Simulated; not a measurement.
# Eu2Si2K2S8, r2SCAN +U: a self-consistent calculation at fixed positions

Program: an electronic-structure code (development build), plane waves with its own PAW datasets. The cell matches entry 4319634 of the Crystallography Open Database, at 1.037 times its volume per atom.

## Input

Lengths are in Å, energies in eV and positions fractional. Keys for the starting density, mixing and convergence are left out.

```yaml
crystal:
  lattice:
    - [6.504177, 0.0, 0.0]
    - [0.0, 6.662075, 0.0]
    - [-2.654769, 0.0, 8.253776]
  atoms:
    - { symbol: Eu, position: [0.27007, 0.21137, 0.44926] }
    - { symbol: Eu, position: [0.72993, 0.71137, 0.55074] }
    - { symbol: Si, position: [0.7165, 0.1785, 0.32] }
    - { symbol: Si, position: [0.2835, 0.6785, 0.68] }
    - { symbol: K, position: [0.2251, 0.1914, 0.934] }
    - { symbol: K, position: [0.7749, 0.6914, 0.066] }
    - { symbol: S, position: [0.4811, 0.9418, 0.7095] }
    - { symbol: S, position: [0.5189, 0.4418, 0.2905] }
    - { symbol: S, position: [0.5205, 0.4424, 0.7267] }
    - { symbol: S, position: [0.4795, 0.9424, 0.2733] }
    - { symbol: S, position: [0.9116, 0.1777, 0.1645] }
    - { symbol: S, position: [0.0884, 0.6777, 0.8355] }
    - { symbol: S, position: [0.0858, 0.6324, 0.4343] }
    - { symbol: S, position: [0.9142, 0.1324, 0.5657] }
kpoints:
  mp_grid: { grid: [3, 3, 2], shift: [0.5, 0.5, 0.5] }
magnetization:
  spin_polarized: false
scf:
  occupations: { method: fermi_dirac }
hamiltonian:
  pseudopotentials: { kind: paw }
  xc: r2scan
  hubbard:
    projectors: all-electron-ortho-atomic
    sites: [{ species: Eu, l: f, u: 4.78, j: 0.98 }]
basis:
  ecutwfc: 500
```

## Result

- Free energy: -29179.7913 eV per cell, -2084.2708 eV per atom (its zero depends on the PAW datasets)
- Energy extrapolated to zero smearing: -29179.7912 eV per cell
- Valence electrons: 108
- k-points at the start of the run: 6
- Spin: not polarised

Electrons near each atom are the smooth valence density's integral over a sphere (radii in Å: Eu 1.40, Si 1.40, K 1.40, S 1.32). The spheres may overlap, only waves up to 11 Å⁻¹ are summed, and the values aren't ionic charges.

| Atom | Electrons |
|---|---|
| Eu 1 | 14.50 |
| Eu 2 | 14.50 |
| Si 3 | 4.08 |
| Si 4 | 4.08 |
| K 5 | 7.81 |
| K 6 | 7.81 |
| S 7 | 5.47 |
| S 8 | 5.47 |
| S 9 | 5.45 |
| S 10 | 5.45 |
| S 11 | 5.44 |
| S 12 | 5.44 |
| S 13 | 5.45 |
| S 14 | 5.45 |

Eigenvalues of the Hubbard occupation matrices (for one spin):

- Eu 1 4f: 0.01 0.01 0.01 0.03 1.00 1.00 1.00
- Eu 2 4f: 0.01 0.01 0.01 0.03 1.00 1.00 1.00

Long-wave Fourier components of the smooth valence density, as the integral over the cell of the density times exp(-iG·r), in electrons:

| h k l | d, Å | Re | Im |
|---|---|---|---|
| 0 0 1 | 8.254 | -25.8 | 0.00 |
| 1 0 0 | 6.192 | -5.17 | 0.00 |
| 1 0 -1 | 5.895 | 1.98 | 0.00 |
| 0 1 1 | 5.184 | -11.3 | -3.14 |
| 0 1 -1 | 5.184 | 11.3 | 3.14 |
| 1 1 0 | 4.535 | -24.5 | -5.90 |
| 1 -1 0 | 4.535 | 24.5 | -5.90 |
| 1 1 -1 | 4.415 | 10.1 | -0.95 |
| 1 -1 -1 | 4.415 | -10.1 | -0.95 |
| 1 0 1 | 4.354 | 8.59 | 0.00 |
| 0 0 2 | 4.127 | 12.3 | 0.00 |
| 1 0 -2 | 4.054 | -11.7 | 0.00 |
| 1 1 1 | 3.645 | 7.54 | -0.25 |
| 1 -1 1 | 3.645 | -7.54 | -0.25 |

This state isn't known to be the ground state. Spin polarisation was switched off, and a magnetic state may lie much lower.
